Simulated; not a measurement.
# Ge4N4O2, r2SCAN: a self-consistent calculation at fixed positions

Program: an electronic-structure code (development build), plane waves with its own PAW datasets. The cell is a slab in vacuum. It was generated, and needn't be a real material.

## Input

Lengths are in Å, energies in eV and positions fractional. Keys for the starting density, mixing and convergence are left out.

```yaml
crystal:
  lattice:
    - [5.530666, 0.0, 0.0]
    - [0.031716, 5.16002, 0.0]
    - [0.0, 0.0, 20.35372888]
  atoms:
    - { symbol: Ge, position: [0.402997, 0.626609, 0.5789659] }
    - { symbol: Ge, position: [0.042698, 0.156062, 0.42065502] }
    - { symbol: Ge, position: [0.881174, 0.650146, 0.49105095] }
    - { symbol: Ge, position: [0.573726, 0.132188, 0.5090269] }
    - { symbol: "N", position: [0.476462, 0.298782, 0.58238611] }
    - { symbol: "N", position: [0.008014, 0.798551, 0.4176139] }
    - { symbol: "N", position: [0.87809, 0.300606, 0.47695721] }
    - { symbol: "N", position: [0.603483, 0.797575, 0.51259518] }
    - { symbol: O, position: [0.105515, 0.741567, 0.55351577] }
    - { symbol: O, position: [0.372258, 0.254662, 0.43686671] }
kpoints:
  mp_grid: { grid: [3, 4, 1], shift: [0.5, 0.0, 0.0] }
magnetization:
  spin_polarized: false
scf:
  occupations: { method: cold, width: 0.1537 }
  lower_state_search: "off"
hamiltonian:
  pseudopotentials: { kind: paw }
  xc: r2scan
efield:
  axis: 3
  dipole_correction: true
basis:
  ecutwfc: 500
```

## Result

- Free energy: -19881.2305 eV per cell, -1988.1231 eV per atom (its zero depends on the PAW datasets)
- Energy extrapolated to zero smearing: -19881.2305 eV per cell
- Valence electrons: 88
- k-points at the start of the run: 7
- Spin: not polarised

Electrons near each atom are the smooth valence density's integral over a sphere (radii in Å: Ge 1.40, N 1.02, O 0.95). The spheres may overlap, only waves up to 11 Å⁻¹ are summed, and the values aren't ionic charges.

| Atom | Electrons |
|---|---|
| Ge 1 | 13.75 |
| Ge 2 | 14.01 |
| Ge 3 | 14.44 |
| Ge 4 | 14.07 |
| N 5 | 5.00 |
| N 6 | 4.85 |
| N 7 | 5.24 |
| N 8 | 5.20 |
| O 9 | 5.72 |
| O 10 | 5.62 |

Long-wave Fourier components of the smooth valence density, as the integral over the cell of the density times exp(-iG·r), in electrons:

| h k l | d, Å | Re | Im |
|---|---|---|---|
| 0 0 1 | 20.354 | -81.5 | -0.70 |
| 0 0 2 | 10.177 | 64.2 | 1.20 |
| 0 0 3 | 6.785 | -41.0 | -1.36 |
| 1 0 0 | 5.531 | -0.05 | 0.97 |
| 1 0 1 | 5.337 | 2.10 | -16.1 |
| 1 0 -1 | 5.337 | -1.68 | 10.7 |
| 0 1 0 | 5.160 | -1.18 | -0.51 |
| 0 0 4 | 5.088 | 18.0 | 1.15 |
| 0 1 1 | 5.002 | -6.99 | -6.97 |
| 0 1 -1 | 5.002 | 8.89 | 7.34 |
| 1 0 2 | 4.859 | -4.00 | 30.3 |
| 1 0 -2 | 4.859 | 2.68 | -15.7 |
| 0 1 2 | 4.602 | 13.9 | 12.7 |
| 0 1 -2 | 4.602 | -14.6 | -11.3 |

This state isn't known to be the ground state.
